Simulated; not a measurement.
# Ir, PBE: a self-consistent calculation at fixed positions

Program: an electronic-structure code (development build), plane waves with its own PAW datasets. The cell is a known structure type with other elements put in, then strained and with its atoms displaced. It was generated, and needn't be a real material.

## Input

Lengths are in Å, energies in eV and positions fractional. Keys for the starting density, mixing and convergence are left out.

```yaml
crystal:
  lattice:
    - [-0.056109, 2.00269, 2.025806]
    - [1.977093, -0.044239, 2.013936]
    - [1.943647, 1.957374, -0.010792]
  atoms:
    - { symbol: Ir, position: [0.037605, 0.97109, 0.007804] }
kpoints:
  mp_grid: { grid: [7, 8, 8], shift: [0.0, 0.5, 0.5] }
magnetization:
  spin_polarized: false
scf:
  occupations: { method: fermi_dirac, width: 0.0434 }
  lower_state_search: "off"
hamiltonian:
  pseudopotentials: { kind: paw }
  xc: pbe
basis:
  ecutwfc: 420
```

## Result

- Free energy: -11935.1433 eV per cell, -11935.1433 eV per atom (its zero depends on the PAW datasets)
- Energy extrapolated to zero smearing: -11935.1387 eV per cell
- Valence electrons: 17
- k-points at the start of the run: 224
- Spin: not polarised

Electrons near each atom are the smooth valence density's integral over a sphere (radii in Å: Ir 1.40). The spheres may overlap, only waves up to 11 Å⁻¹ are summed, and the values aren't ionic charges.

| Atom | Electrons |
|---|---|
| Ir 1 | 15.85 |

Long-wave Fourier components of the smooth valence density, as its integral over the cell times exp(-iG·r), in electrons:

| h k l | d, Å | Re | Im |
|---|---|---|---|
| 1 0 0 | 2.359 | 7.18 | -1.73 |
| 0 1 0 | 2.341 | 7.17 | 1.32 |
| 0 0 1 | 2.288 | 7.04 | -0.34 |
| 1 1 1 | 2.272 | 6.93 | -0.72 |
| 1 1 0 | 2.025 | 5.79 | -0.32 |
| 1 0 1 | 2.001 | 5.44 | -1.60 |
| 0 1 1 | 1.987 | 5.54 | 0.74 |
| 1 -1 0 | 1.442 | 2.37 | -1.05 |
| 1 0 -1 | 1.426 | 2.45 | -0.46 |
| 2 1 1 | 1.423 | 2.33 | -0.82 |
| 0 1 -1 | 1.423 | 2.40 | 0.56 |
| 1 2 1 | 1.410 | 2.39 | 0.19 |
| 1 1 2 | 1.379 | 2.19 | -0.34 |
| 2 1 0 | 1.227 | 1.32 | -0.40 |

This state isn't known to be the ground state.
